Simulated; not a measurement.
# BaTe2, r2SCAN: a self-consistent calculation at fixed positions

Program: an electronic-structure code (development build), plane waves with its own PAW datasets. The cell is a known structure type with other elements put in, at an estimated volume. It was generated, and needn't be a real material.

## Input

Lengths are in Å, energies in eV and positions fractional. Keys for the starting density, mixing and convergence are left out.

```yaml
crystal:
  lattice:
    - [0.0, 3.733718, 3.733718]
    - [3.733718, 0.0, 3.733718]
    - [3.733718, 3.733718, 0.0]
  atoms:
    - { symbol: Ba, position: [0.0, 0.0, 0.0] }
    - { symbol: Te, position: [0.25, 0.25, 0.25] }
    - { symbol: Te, position: [0.75, 0.75, 0.75] }
kpoints:
  mp_grid: { grid: [4, 4, 4], shift: [0.0, 0.0, 0.0] }
magnetization:
  spin_polarized: false
scf:
  occupations: { method: fermi_dirac, width: 0.1076 }
  lower_state_search: "off"
hamiltonian:
  pseudopotentials: { kind: paw }
  xc: r2scan
basis:
  ecutwfc: 500
```

## Result

- Free energy: -19956.2329 eV per cell, -6652.0776 eV per atom (its zero depends on the PAW datasets)
- Energy extrapolated to zero smearing: -19956.1600 eV per cell
- Valence electrons: 42
- k-points at the start of the run: 8
- Spin: not polarised

Electrons near each atom are the smooth valence density's integral over a sphere (radii in Å: Ba 1.40, Te 1.40). The spheres may overlap, only waves up to 11 Å⁻¹ are summed, and the values aren't ionic charges.

| Atom | Electrons |
|---|---|
| Ba 1 | 7.49 |
| Te 2 | 14.12 |
| Te 3 | 14.12 |

Long-wave Fourier components of the smooth valence density, as its integral over the cell times exp(-iG·r), in electrons:

| h k l | d, Å | Re | Im |
|---|---|---|---|
| 0 0 1 | 4.311 | 5.62 | 0.00 |
| 0 1 0 | 4.311 | 5.62 | 0.00 |
| 1 0 0 | 4.311 | 5.62 | 0.00 |
| 1 1 1 | 4.311 | 5.62 | 0.00 |
| 0 1 1 | 3.734 | -17.4 | 0.00 |
| 1 0 1 | 3.734 | -17.4 | 0.00 |
| 1 1 0 | 3.734 | -17.4 | 0.00 |
| 0 1 -1 | 2.640 | 19.2 | 0.00 |
| 1 0 -1 | 2.640 | 19.2 | 0.00 |
| 1 1 2 | 2.640 | 19.2 | 0.00 |
| 1 2 1 | 2.640 | 19.2 | 0.00 |
| 1 -1 0 | 2.640 | 19.2 | 0.00 |
| 2 1 1 | 2.640 | 19.2 | 0.00 |
| 0 1 2 | 2.252 | 1.61 | 0.00 |

This state isn't known to be the ground state.
